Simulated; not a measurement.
# Y3Al6, r2SCAN: a self-consistent calculation at fixed positions

Program: an electronic-structure code (development build), plane waves with its own PAW datasets. The cell is a known structure type with other elements put in, then strained and with its atoms displaced. It was generated, and needn't be a real material.

## Input

Lengths are in Å, energies in eV and positions fractional. Keys for the starting density, mixing and convergence are left out.

```yaml
crystal:
  lattice:
    - [5.02485, -0.10894, -0.21008]
    - [-2.60677, 4.507678, -0.062659]
    - [-0.292633, -0.269735, 6.793838]
  atoms:
    - { symbol: "Y", position: [0.485063, 0.513377, 0.158016] }
    - { symbol: "Y", position: [0.00513, 0.487904, 0.823224] }
    - { symbol: "Y", position: [0.420525, 0.964855, 0.506285] }
    - { symbol: Al, position: [0.881384, 0.165129, 0.165525] }
    - { symbol: Al, position: [0.663846, 0.847104, 0.817331] }
    - { symbol: Al, position: [0.855962, 0.687022, 0.447753] }
    - { symbol: Al, position: [0.158958, 0.839764, 0.174696] }
    - { symbol: Al, position: [0.332431, 0.170109, 0.827074] }
    - { symbol: Al, position: [0.145965, 0.336141, 0.526062] }
kpoints:
  mp_grid: { grid: [4, 4, 3], shift: [0.0, 0.5, 0.5] }
magnetization:
  spin_polarized: false
scf:
  occupations: { method: fermi_dirac }
  lower_state_search: "off"
hamiltonian:
  pseudopotentials: { kind: paw }
  xc: r2scan
basis:
  ecutwfc: 500
```

## Result

- Free energy: -14814.3626 eV per cell, -1646.0403 eV per atom (its zero depends on the PAW datasets)
- Energy extrapolated to zero smearing: -14814.2397 eV per cell
- Valence electrons: 51
- k-points at the start of the run: 24
- Spin: not polarised

Electrons near each atom are the smooth valence density's integral over a sphere (radii in Å: Y 1.40, Al 1.40). The spheres may overlap, only waves up to 11 Å⁻¹ are summed, and the values aren't ionic charges.

| Atom | Electrons |
|---|---|
| Y 1 | 9.48 |
| Y 2 | 9.40 |
| Y 3 | 9.57 |
| Al 4 | 2.30 |
| Al 5 | 2.30 |
| Al 6 | 2.58 |
| Al 7 | 2.54 |
| Al 8 | 2.44 |
| Al 9 | 2.46 |

Long-wave Fourier components of the smooth valence density, as its integral over the cell times exp(-iG·r), in electrons:

| h k l | d, Å | Re | Im |
|---|---|---|---|
| 0 0 1 | 6.760 | -0.32 | 0.66 |
| 1 -1 0 | 4.454 | -5.74 | 0.37 |
| 0 1 0 | 4.439 | -6.01 | 1.75 |
| 1 0 0 | 4.274 | -4.44 | -4.87 |
| 0 1 -1 | 3.855 | -12.9 | -1.60 |
| 1 0 -1 | 3.813 | 4.09 | -6.32 |
| 1 -1 -1 | 3.785 | 6.56 | 13.3 |
| 1 -1 1 | 3.657 | 6.14 | -7.49 |
| 0 1 1 | 3.581 | -9.49 | -1.56 |
| 1 0 1 | 3.441 | 3.95 | 11.2 |
| 0 0 2 | 3.380 | -0.57 | -1.08 |
| 1 0 -2 | 2.810 | -4.05 | -9.99 |
| 0 1 -2 | 2.799 | 8.35 | 0.90 |
| 1 -1 -2 | 2.742 | -4.04 | 5.25 |

This state isn't known to be the ground state.
